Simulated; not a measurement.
# Te4Fe2Na2, r2SCAN: a self-consistent calculation at fixed positions

Program: an electronic-structure code (development build), plane waves with its own PAW datasets. The cell is a known structure type with other elements put in, then strained and with its atoms displaced. It was generated, and needn't be a real material.

## Input

Lengths are in Å, energies in eV and positions fractional. Keys for the starting density, mixing and convergence are left out.

```yaml
crystal:
  lattice:
    - [3.549226, 5.689856, 0.049158]
    - [3.574115, -5.705412, -0.044615]
    - [2.084773, -0.046034, -5.073862]
  atoms:
    - { symbol: Te, position: [0.297192, 0.074245, 0.889126] }
    - { symbol: Te, position: [0.931356, 0.686724, 0.599531] }
    - { symbol: Te, position: [0.694375, 0.939205, 0.076916] }
    - { symbol: Te, position: [0.091949, 0.314804, 0.380882] }
    - { symbol: Fe, position: [0.974514, 0.993027, 0.752356] }
    - { symbol: Fe, position: [0.981114, 0.985934, 0.23552] }
    - { symbol: Na, position: [0.352842, 0.669135, 0.772019] }
    - { symbol: Na, position: [0.681521, 0.379734, 0.24005] }
kpoints:
  mp_grid: { grid: [3, 3, 4], shift: [0.0, 0.5, 0.5] }
magnetization:
  spin_polarized: false
scf:
  occupations: { method: fermi_dirac }
  lower_state_search: "off"
hamiltonian:
  pseudopotentials: { kind: paw }
  xc: r2scan
basis:
  ecutwfc: 500
```

## Result

- Free energy: -39928.0117 eV per cell, -4991.0015 eV per atom (its zero depends on the PAW datasets)
- Energy extrapolated to zero smearing: -39927.9191 eV per cell
- Valence electrons: 114
- k-points at the start of the run: 18
- Spin: not polarised

Electrons near each atom are the smooth valence density's integral over a sphere (radii in Å: Te 1.40, Fe 1.40, Na 1.40). The spheres may overlap, only waves up to 11 Å⁻¹ are summed, and the values aren't ionic charges.

| Atom | Electrons |
|---|---|
| Te 1 | 14.36 |
| Te 2 | 14.33 |
| Te 3 | 14.56 |
| Te 4 | 14.32 |
| Fe 5 | 16.70 |
| Fe 6 | 16.57 |
| Na 7 | 8.18 |
| Na 8 | 8.17 |

Long-wave Fourier components of the smooth valence density, as its integral over the cell times exp(-iG·r), in electrons:

| h k l | d, Å | Re | Im |
|---|---|---|---|
| 1 0 0 | 5.710 | 35.6 | 2.92 |
| 0 1 0 | 5.699 | 33.2 | 2.42 |
| 1 -1 0 | 5.697 | 28.5 | 1.83 |
| 0 0 1 | 5.075 | 4.46 | 1.08 |
| 0 1 1 | 4.645 | 7.09 | 3.90 |
| 1 0 1 | 4.594 | -5.13 | -0.53 |
| 1 -1 -1 | 3.821 | -11.2 | 3.62 |
| 1 -1 1 | 3.759 | 12.8 | 2.31 |
| 1 1 1 | 3.419 | 2.31 | 0.06 |
| 1 0 -1 | 3.304 | -34.1 | 3.36 |
| 1 1 0 | 3.295 | 7.12 | 2.83 |
| 2 -1 0 | 3.294 | 28.7 | 0.78 |
| 1 -2 0 | 3.288 | 27.7 | 5.19 |
| 0 1 -1 | 3.281 | 39.1 | -3.90 |

This state isn't known to be the ground state.
